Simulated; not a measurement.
# YAg2, PBE with spin-orbit coupling: a self-consistent calculation at fixed positions

Program: an electronic-structure code (development build), plane waves with its own PAW datasets. The cell is a known structure type with other elements put in, at an estimated volume. It was generated, and needn't be a real material.

## Input

Lengths are in Å, energies in eV and positions fractional. Keys for the starting density, mixing and convergence are left out.

```yaml
crystal:
  lattice:
    - [0.0, 3.679709, 0.0]
    - [3.679709, 0.0, 0.0]
    - [1.839854, 1.839854, -4.589894]
  atoms:
    - { symbol: "Y", position: [0.0, 0.0, 0.0] }
    - { symbol: Ag, position: [0.327, 0.327, 0.346] }
    - { symbol: Ag, position: [0.673, 0.673, 0.654] }
kpoints:
  mp_grid: { grid: [5, 5, 4], shift: [0.0, 0.0, 0.5] }
magnetization:
  noncollinear: true
  spin_orbit: true
scf:
  occupations: { method: gaussian, width: 0.2187 }
hamiltonian:
  pseudopotentials: { kind: paw_fr }
  xc: pbe
basis:
  ecutwfc: 420
```

## Result

- Free energy: -19036.2660 eV per cell, -6345.4220 eV per atom (its zero depends on the PAW datasets)
- Energy extrapolated to zero smearing: -19036.2552 eV per cell
- Valence electrons: 49
- k-points at the start of the run: 30
- Spin: spinor wavefunctions, with every site's spin moment under 0.01 μB

Electrons near each atom are the smooth valence density's integral over a sphere (radii in Å: Y 1.40, Ag 1.40). The spheres may overlap, only waves up to 11 Å⁻¹ are summed, and the values aren't ionic charges.

| Atom | Electrons |
|---|---|
| Y 1 | 8.88 |
| Ag 2 | 18.13 |
| Ag 3 | 18.13 |

Long-wave Fourier components of the smooth valence density, as its integral over the cell times exp(-iG·r), in electrons:

| h k l | d, Å | Re | Im |
|---|---|---|---|
| 0 0 1 | 4.590 | -10.3 | 0.00 |
| 0 1 0 | 3.416 | -6.84 | 0.00 |
| 1 0 0 | 3.416 | -6.84 | 0.00 |
| 0 1 1 | 3.416 | -6.84 | 0.00 |
| 1 0 1 | 3.416 | -6.84 | 0.00 |
| 1 -1 0 | 2.602 | 26.8 | 0.00 |
| 1 1 1 | 2.602 | 26.8 | 0.00 |
| 0 1 2 | 2.353 | 23.9 | 0.00 |
| 0 1 -1 | 2.353 | 23.9 | 0.00 |
| 1 0 2 | 2.353 | 23.9 | 0.00 |
| 1 0 -1 | 2.353 | 23.9 | 0.00 |
| 0 0 2 | 2.295 | -3.43 | 0.00 |
| 1 1 0 | 2.264 | -7.36 | 0.00 |
| 1 1 2 | 2.264 | -7.36 | 0.00 |

This state isn't known to be the ground state.
